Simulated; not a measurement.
# Ag6Bi2S6, a composed functional: a self-consistent calculation at fixed positions

Program: an electronic-structure code (development build), plane waves with its own PAW datasets. The cell is a known structure type with other elements put in, at an estimated volume. It was generated, and needn't be a real material.

## Input

Lengths are in Å, energies in eV and positions fractional. Keys for the starting density, mixing and convergence are left out.

```yaml
crystal:
  lattice:
    - [5.61961, 3.24448, 2.959122]
    - [-5.61961, 3.24448, 2.959122]
    - [0.0, -6.48897, 2.959122]
  atoms:
    - { symbol: Ag, position: [0.4626, 0.2724, 0.9124] }
    - { symbol: Ag, position: [0.9124, 0.4626, 0.2724] }
    - { symbol: Ag, position: [0.2724, 0.9124, 0.4626] }
    - { symbol: Ag, position: [0.4124, 0.7724, 0.9626] }
    - { symbol: Ag, position: [0.7724, 0.9626, 0.4124] }
    - { symbol: Ag, position: [0.9626, 0.4124, 0.7724] }
    - { symbol: Bi, position: [0.0, 0.0, 0.0] }
    - { symbol: Bi, position: [0.5, 0.5, 0.5] }
    - { symbol: S, position: [0.5774, 0.236, 0.2546] }
    - { symbol: S, position: [0.2546, 0.5774, 0.236] }
    - { symbol: S, position: [0.236, 0.2546, 0.5774] }
    - { symbol: S, position: [0.7546, 0.736, 0.0774] }
    - { symbol: S, position: [0.736, 0.0774, 0.7546] }
    - { symbol: S, position: [0.0774, 0.7546, 0.736] }
kpoints:
  mp_grid: { grid: [3, 3, 3], shift: [0.5, 0.5, 0.5] }
magnetization:
  spin_polarized: false
scf:
  occupations: { method: fermi_dirac, width: 0.0216 }
  lower_state_search: "off"
hamiltonian:
  pseudopotentials: { kind: paw }
  xc: { exchange: pbe, correlation: none }
basis:
  ecutwfc: 420
```

## Result

- Free energy: -74958.6461 eV per cell, -5354.1890 eV per atom (its zero depends on the PAW datasets)
- Energy extrapolated to zero smearing: -74958.6461 eV per cell
- Valence electrons: 180
- k-points at the start of the run: 6
- Spin: not polarised

Electrons near each atom are the smooth valence density's integral over a sphere (radii in Å: Ag 1.40, Bi 1.40, S 1.32). The spheres may overlap, only waves up to 11 Å⁻¹ are summed, and the values aren't ionic charges.

| Atom | Electrons |
|---|---|
| Ag 1 | 17.98 |
| Ag 2 | 17.98 |
| Ag 3 | 17.98 |
| Ag 4 | 17.98 |
| Ag 5 | 17.98 |
| Ag 6 | 17.98 |
| Bi 7 | 12.83 |
| Bi 8 | 12.83 |
| S 9 | 5.37 |
| S 10 | 5.37 |
| S 11 | 5.37 |
| S 12 | 5.37 |
| S 13 | 5.37 |
| S 14 | 5.37 |

Long-wave Fourier components of the smooth valence density, as its integral over the cell times exp(-iG·r), in electrons:

| h k l | d, Å | Re | Im |
|---|---|---|---|
| 0 1 -1 | 5.620 | -16.6 | 0.00 |
| 1 0 -1 | 5.620 | -16.6 | 0.00 |
| 1 -1 0 | 5.620 | -16.6 | 0.00 |
| 0 1 1 | 4.039 | 7.12 | -5.54 |
| 1 0 1 | 4.039 | 7.12 | -5.54 |
| 1 1 0 | 4.039 | 7.12 | -5.54 |
| 0 1 -2 | 3.399 | 36.8 | 13.4 |
| 1 0 -2 | 3.399 | -36.8 | -13.4 |
| 0 2 -1 | 3.399 | -36.8 | 13.4 |
| 1 -2 0 | 3.399 | 36.8 | 13.4 |
| 2 0 -1 | 3.399 | 36.8 | -13.4 |
| 2 -1 0 | 3.399 | -36.8 | 13.4 |
| 0 0 2 | 3.280 | 18.8 | 37.9 |
| 0 2 0 | 3.280 | 18.8 | 37.9 |

This state isn't known to be the ground state.
